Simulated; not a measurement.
# O6Lu6B2, r2SCAN: a self-consistent calculation at fixed positions

Program: an electronic-structure code (development build), plane waves with its own PAW datasets. The cell is a known structure type with other elements put in, then strained and with its atoms displaced. It was generated, and needn't be a real material.

## Input

Lengths are in Å, energies in eV and positions fractional. Keys for the starting density, mixing and convergence are left out.

```yaml
crystal:
  lattice:
    - [2.512908, 2.545722, -0.029997]
    - [2.476003, -2.50905, 0.002793]
    - [0.085633, 0.102568, -16.056886]
  atoms:
    - { symbol: O, position: [0.586333, 0.418612, 0.750268] }
    - { symbol: O, position: [0.400104, 0.593969, 0.251438] }
    - { symbol: Lu, position: [0.591347, 0.411412, 0.604232] }
    - { symbol: Lu, position: [0.41755, 0.591176, 0.103195] }
    - { symbol: Lu, position: [0.413162, 0.580273, 0.398092] }
    - { symbol: Lu, position: [0.579894, 0.416459, 0.895464] }
    - { symbol: O, position: [0.098084, 0.90169, 0.587735] }
    - { symbol: O, position: [0.90584, 0.093318, 0.085476] }
    - { symbol: O, position: [0.898871, 0.097713, 0.412739] }
    - { symbol: O, position: [0.099775, 0.901469, 0.912126] }
    - { symbol: B, position: [0.992475, 0.00152, 0.498197] }
    - { symbol: B, position: [0.996604, 0.00833, 0.001262] }
    - { symbol: Lu, position: [0.089367, 0.898669, 0.751061] }
    - { symbol: Lu, position: [0.910108, 0.084825, 0.250552] }
kpoints:
  mp_grid: { grid: [5, 5, 2], shift: [0.0, 0.0, 0.5] }
magnetization:
  spin_polarized: false
scf:
  occupations: { method: fermi_dirac }
  lower_state_search: "off"
hamiltonian:
  pseudopotentials: { kind: paw }
  xc: r2scan
basis:
  ecutwfc: 500
```

## Result

- Free energy: -92193.8004 eV per cell, -6585.2715 eV per atom (its zero depends on the PAW datasets)
- Energy extrapolated to zero smearing: -92193.6669 eV per cell
- Valence electrons: 192
- k-points at the start of the run: 25
- Spin: not polarised

Electrons near each atom are the smooth valence density's integral over a sphere (radii in Å: O 0.95, Lu 1.40, B 1.15). The spheres may overlap, only waves up to 11 Å⁻¹ are summed, and the values aren't ionic charges.

| Atom | Electrons |
|---|---|
| O 1 | 5.65 |
| O 2 | 5.64 |
| Lu 3 | 22.91 |
| Lu 4 | 22.91 |
| Lu 5 | 22.92 |
| Lu 6 | 22.92 |
| O 7 | 5.72 |
| O 8 | 5.80 |
| O 9 | 5.78 |
| O 10 | 5.73 |
| B 11 | 3.58 |
| B 12 | 3.74 |
| Lu 13 | 22.90 |
| Lu 14 | 22.88 |

Long-wave Fourier components of the smooth valence density, as its integral over the cell times exp(-iG·r), in electrons:

| h k l | d, Å | Re | Im |
|---|---|---|---|
| 0 0 1 | 16.055 | -0.08 | 0.49 |
| 0 0 2 | 8.028 | -17.3 | 0.59 |
| 0 0 3 | 5.352 | -0.56 | -0.67 |
| 0 0 4 | 4.014 | -25.7 | -0.70 |
| 1 0 0 | 3.576 | -22.2 | -0.07 |
| 0 1 0 | 3.525 | -22.5 | 1.92 |
| 1 0 1 | 3.503 | -3.18 | -1.19 |
| 1 0 -1 | 3.479 | 2.17 | -0.42 |
| 0 1 -1 | 3.444 | -1.49 | 2.85 |
| 0 1 1 | 3.442 | 2.50 | -0.24 |
| 1 0 2 | 3.287 | -28.2 | -0.11 |
| 1 0 -2 | 3.247 | -30.8 | 0.29 |
| 0 1 -2 | 3.229 | -29.1 | -0.97 |
| 0 1 2 | 3.226 | -27.9 | -2.25 |

This state isn't known to be the ground state.
